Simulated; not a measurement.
# Sb2Mn2Eu, ωPBEh: a self-consistent calculation at fixed positions

Program: an electronic-structure code (development build), plane waves with its own PAW datasets. The cell is strained, with displaced atoms. It was generated, and needn't be a real material.

## Input

Lengths are in Å, energies in eV and positions fractional. Keys for the starting density, mixing and convergence are left out.

```yaml
crystal:
  lattice:
    - [4.552613, 0.002116, -0.005839]
    - [-2.274474, 3.948166, 0.00295]
    - [-0.009787, 5.9e-05, 7.618115]
  atoms:
    - { symbol: Sb, position: [0.331229, 0.660034, 0.263054] }
    - { symbol: Sb, position: [0.667488, 0.32578, 0.748229] }
    - { symbol: Mn, position: [0.314086, 0.651934, 0.625439], spin: 4.5 }
    - { symbol: Mn, position: [0.666667, 0.324323, 0.382019], spin: -4.5 }
    - { symbol: Eu, position: [0.98599, 0.992339, 0.005955], spin: 7.0 }
kpoints:
  mp_grid: { grid: [3, 3, 1], shift: [0, 0, 0] }
magnetization:
  spin_polarized: true
scf:
  occupations: { method: fermi_dirac }
hamiltonian:
  pseudopotentials: { kind: paw }
  xc: wpbeh
basis:
  ecutwfc: 420
```

## Result

The hybrid ran on the mesh above. Its free energy and density were then corrected to a 5×5×3 mesh, by adding the change that a PBE run showed between the two meshes.

- Free energy: -29534.1499 eV per cell, -5906.8300 eV per atom (its zero depends on the PAW datasets)
- Valence electrons: 77
- k-points at the start of the run: 5
- Spin: collinear
- Total spin moment of the cell: about 7.0 μB

Electrons near each atom are the smooth valence density's integral over a sphere (radii in Å: Sb 1.40, Mn 1.40, Eu 1.40). The spheres may overlap, only waves up to 11 Å⁻¹ are summed, and the values aren't ionic charges. The spin moments are the program's own, from other spheres that don't overlap.

| Atom | Electrons | Spin moment, μB |
|---|---|---|
| Sb 1 | 13.35 | -0.02 |
| Sb 2 | 13.34 | -0.02 |
| Mn 3 | 13.92 | 4.39 |
| Mn 4 | 13.91 | -4.43 |
| Eu 5 | 14.84 | 6.94 |

Long-wave Fourier components of the smooth valence density, as its integral over the cell times exp(-iG·r), in electrons:

| h k l | d, Å | Re | Im |
|---|---|---|---|
| 0 0 1 | 7.618 | -6.20 | -0.05 |
| 0 1 0 | 3.949 | -11.1 | -0.81 |
| 1 0 0 | 3.946 | -9.38 | 0.37 |
| 1 -1 0 | 3.943 | -11.9 | 1.12 |
| 0 0 2 | 3.809 | -8.56 | 0.58 |
| 1 0 -1 | 3.507 | 22.3 | 1.53 |
| 0 1 1 | 3.506 | 24.0 | 0.02 |
| 0 1 -1 | 3.506 | 15.5 | 1.70 |
| 1 -1 -1 | 3.505 | 15.9 | 1.15 |
| 1 0 1 | 3.501 | 15.0 | 1.87 |
| 1 -1 1 | 3.498 | 24.3 | -1.16 |
| 1 0 -2 | 2.744 | 32.6 | 3.81 |
| 1 -1 -2 | 2.743 | 1.81 | 0.79 |
| 0 1 2 | 2.742 | 32.1 | 0.03 |

This state isn't known to be the ground state.
